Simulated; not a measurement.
# Na8Si8, r2SCAN: a self-consistent calculation at fixed positions

Program: an electronic-structure code (development build), plane waves with its own PAW datasets. The cell is a crystal's, with a point defect. It was generated, and needn't be a real material.

## Input

Lengths are in Å, energies in eV and positions fractional. Keys for the starting density, mixing and convergence are left out.

```yaml
crystal:
  lattice:
    - [0.034466, 6.660787, 0.116443]
    - [6.128477, -3.298394, -0.105553]
    - [-0.611517, 3.153339, -9.58568]
  atoms:
    - { symbol: Na, position: [0.352307, 0.918023, 0.80022] }
    - { symbol: Si, position: [0.225947, 0.531634, 0.680693] }
    - { symbol: Si, position: [0.616873, 0.079534, 0.191547] }
    - { symbol: Si, position: [0.75517, 0.445022, 0.314853] }
    - { symbol: Si, position: [0.152797, 0.849178, 0.641322] }
    - { symbol: Si, position: [0.957105, 0.698531, 0.859469] }
    - { symbol: Si, position: [0.893724, 0.159626, 0.336809] }
    - { symbol: Si, position: [0.04505, 0.325967, 0.151969] }
    - { symbol: Na, position: [0.674496, 0.350224, 0.6335] }
    - { symbol: Si, position: [0.944571, 0.103453, 0.872445] }
    - { symbol: Na, position: [0.30638, 0.656382, 0.349928] }
    - { symbol: Na, position: [0.023213, 0.853174, 0.140119] }
    - { symbol: Na, position: [0.452954, 0.661538, 0.942179] }
    - { symbol: Na, position: [0.729596, 0.808338, 0.573638] }
    - { symbol: Na, position: [0.511586, 0.294501, 0.043827] }
    - { symbol: Na, position: [0.280755, 0.182251, 0.453453] }
kpoints:
  mp_grid: { grid: [3, 3, 2], shift: [0.5, 0.0, 0.5] }
magnetization:
  spin_polarized: false
scf:
  occupations: { method: gaussian, width: 0.011 }
  lower_state_search: "off"
hamiltonian:
  pseudopotentials: { kind: paw }
  xc: r2scan
basis:
  ecutwfc: 500
```

## Result

- Free energy: -17015.4999 eV per cell, -1063.4687 eV per atom (its zero depends on the PAW datasets)
- Energy extrapolated to zero smearing: -17015.4999 eV per cell
- Valence electrons: 104
- k-points at the start of the run: 9
- Spin: not polarised

Electrons near each atom are the smooth valence density's integral over a sphere (radii in Å: Na 1.40, Si 1.40). The spheres may overlap, only waves up to 11 Å⁻¹ are summed, and the values aren't ionic charges.

| Atom | Electrons |
|---|---|
| Na 1 | 8.81 |
| Si 2 | 3.03 |
| Si 3 | 3.23 |
| Si 4 | 3.18 |
| Si 5 | 3.29 |
| Si 6 | 3.25 |
| Si 7 | 3.45 |
| Si 8 | 3.49 |
| Na 9 | 8.20 |
| Si 10 | 2.71 |
| Na 11 | 8.21 |
| Na 12 | 8.26 |
| Na 13 | 8.24 |
| Na 14 | 8.25 |
| Na 15 | 8.26 |
| Na 16 | 8.29 |

Long-wave Fourier components of the smooth valence density, as the integral over the cell of the density times exp(-iG·r), in electrons:

| h k l | d, Å | Re | Im |
|---|---|---|---|
| 0 0 1 | 9.644 | -1.27 | 1.87 |
| 0 1 0 | 6.136 | 2.61 | 6.49 |
| 1 0 0 | 5.712 | -10.9 | -7.31 |
| 1 -1 0 | 5.588 | 0.22 | -8.71 |
| 1 -1 1 | 5.576 | 0.92 | -5.49 |
| 1 0 1 | 5.528 | -5.41 | -10.5 |
| 0 1 -1 | 5.316 | 8.25 | 1.59 |
| 0 1 1 | 5.048 | -6.89 | 5.37 |
| 0 0 2 | 4.822 | 4.38 | -3.61 |
| 1 0 -1 | 4.468 | 0.62 | 5.96 |
| 1 -1 -1 | 4.328 | -5.16 | 1.85 |
| 1 -1 2 | 4.311 | 2.70 | -7.53 |
| 1 0 2 | 4.214 | 9.12 | -4.26 |
| 0 1 -2 | 3.901 | 1.93 | -4.82 |

This state isn't known to be the ground state.
